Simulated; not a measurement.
# PrBe2Si2, PBE: a self-consistent calculation at fixed positions

Program: an electronic-structure code (development build), plane waves with its own PAW datasets. The cell is a known structure type with other elements put in, at an estimated volume. It was generated, and needn't be a real material.

## Input

Lengths are in Å, energies in eV and positions fractional. Keys for the starting density, mixing and convergence are left out.

```yaml
crystal:
  lattice:
    - [0.0, 3.848938, 0.0]
    - [3.848938, 0.0, 0.0]
    - [1.924469, 1.924469, -5.05227]
  atoms:
    - { symbol: Pr, position: [0.0, 0.0, 0.0] }
    - { symbol: Be, position: [0.75, 0.25, 0.5] }
    - { symbol: Be, position: [0.25, 0.75, 0.5] }
    - { symbol: Si, position: [0.3807, 0.3807, 0.2386] }
    - { symbol: Si, position: [0.6193, 0.6193, 0.7614] }
kpoints:
  mp_grid: { grid: [5, 5, 4], shift: [0.0, 0.0, 0.0] }
magnetization:
  spin_polarized: false
scf:
  occupations: { method: fermi_dirac }
  lower_state_search: "off"
hamiltonian:
  pseudopotentials: { kind: paw }
  xc: pbe
basis:
  ecutwfc: 420
```

## Result

- Free energy: -8393.2710 eV per cell, -1678.6542 eV per atom (its zero depends on the PAW datasets)
- Energy extrapolated to zero smearing: -8393.1010 eV per cell
- Valence electrons: 25
- k-points at the start of the run: 33
- Spin: not polarised

Electrons near each atom are the smooth valence density's integral over a sphere (radii in Å: Pr 1.40, Be 1.31, Si 1.40). The spheres may overlap, only waves up to 11 Å⁻¹ are summed, and the values aren't ionic charges.

| Atom | Electrons |
|---|---|
| Pr 1 | 10.58 |
| Be 2 | 2.02 |
| Be 3 | 2.02 |
| Si 4 | 3.63 |
| Si 5 | 3.63 |

Long-wave Fourier components of the smooth valence density, as its integral over the cell times exp(-iG·r), in electrons:

| h k l | d, Å | Re | Im |
|---|---|---|---|
| 0 0 1 | 5.052 | 7.14 | 0.00 |
| 0 1 0 | 3.597 | 4.58 | 0.00 |
| 0 1 1 | 3.597 | 4.58 | 0.00 |
| 1 0 0 | 3.597 | 4.58 | 0.00 |
| 1 0 1 | 3.597 | 4.58 | 0.00 |
| 1 1 1 | 2.722 | 5.39 | 0.00 |
| 1 -1 0 | 2.722 | 5.39 | 0.00 |
| 0 1 2 | 2.535 | 4.95 | 0.00 |
| 0 1 -1 | 2.535 | 4.95 | 0.00 |
| 1 0 2 | 2.535 | 4.95 | 0.00 |
| 1 0 -1 | 2.535 | 4.95 | 0.00 |
| 0 0 2 | 2.526 | 3.59 | 0.00 |
| 1 1 0 | 2.396 | 4.28 | 0.00 |
| 1 1 2 | 2.396 | 4.29 | 0.00 |

This state isn't known to be the ground state.
